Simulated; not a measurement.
# SeO2Gd2, PBE +U: a self-consistent calculation at fixed positions

Program: an electronic-structure code (development build), plane waves with its own PAW datasets. The cell is strained, with displaced atoms. It was generated, and needn't be a real material.

## Input

Lengths are in Å, energies in eV and positions fractional. Keys for the starting density, mixing and convergence are left out.

```yaml
crystal:
  lattice:
    - [3.941118, 0.010047, -0.006689]
    - [-1.961858, 3.410554, -0.002334]
    - [-0.011838, -0.011605, 7.008795]
  atoms:
    - { symbol: Se, position: [0.986125, 0.992915, 0.009398] }
    - { symbol: O, position: [0.320419, 0.667699, 0.620803] }
    - { symbol: O, position: [0.651751, 0.331773, 0.378895] }
    - { symbol: Gd, position: [0.32903, 0.680327, 0.287447], spin: 7.0 }
    - { symbol: Gd, position: [0.664565, 0.335422, 0.711935], spin: -7.0 }
kpoints:
  mp_grid: { grid: [5, 5, 3], shift: [0.5, 0.0, 0.5] }
magnetization:
  spin_polarized: true
scf:
  occupations: { method: methfessel_paxton, width: 0.0166 }
hamiltonian:
  pseudopotentials: { kind: paw }
  xc: pbe
  hubbard:
    projectors: all-electron-ortho-atomic
    sites:
      - { species: Gd, l: f, u_eff: 3.65 }
      - { species: Se, l: p, u_eff: 0.0 }
    v: [{ species: [Gd, Se], l: [f, p], v: 1.17, r_cut: 3.555 }]
basis:
  ecutwfc: 420
```

## Result

- Free energy: -25278.3386 eV per cell, -5055.6677 eV per atom (its zero depends on the PAW datasets)
- Energy extrapolated to zero smearing: -25278.3386 eV per cell
- Valence electrons: 64
- k-points at the start of the run: 38
- Spin: collinear
- Total spin moment of the cell: about 0.0 μB

Electrons near each atom are the smooth valence density's integral over a sphere (radii in Å: Se 1.40, O 0.95, Gd 1.40). The spheres may overlap, only waves up to 11 Å⁻¹ are summed, and the values aren't ionic charges. The spin moments are the program's own, from other spheres that don't overlap.

| Atom | Electrons | Spin moment, μB |
|---|---|---|
| Se 1 | 15.14 | 0.00 |
| O 2 | 5.68 | 0.02 |
| O 3 | 5.68 | -0.01 |
| Gd 4 | 15.70 | 6.84 |
| Gd 5 | 15.69 | -6.85 |

Long-wave Fourier components of the smooth valence density, as its integral over the cell times exp(-iG·r), in electrons:

| h k l | d, Å | Re | Im |
|---|---|---|---|
| 0 0 1 | 7.009 | -0.94 | -0.92 |
| 0 0 2 | 3.504 | -8.35 | -1.49 |
| 1 0 0 | 3.421 | -4.60 | 0.35 |
| 0 1 0 | 3.416 | -3.85 | 1.06 |
| 1 -1 0 | 3.406 | -5.47 | -0.78 |
| 1 0 -1 | 3.080 | 29.4 | 1.82 |
| 0 1 -1 | 3.074 | 4.13 | 1.98 |
| 1 0 1 | 3.069 | 4.59 | 0.77 |
| 0 1 1 | 3.066 | 29.4 | -1.14 |
| 1 -1 -1 | 3.065 | 5.30 | 0.90 |
| 1 -1 1 | 3.062 | 29.0 | 1.07 |
| 1 0 -2 | 2.454 | 16.3 | 2.48 |
| 0 1 -2 | 2.450 | 16.3 | 0.77 |
| 1 -1 -2 | 2.444 | 17.1 | 1.88 |

This state isn't known to be the ground state.
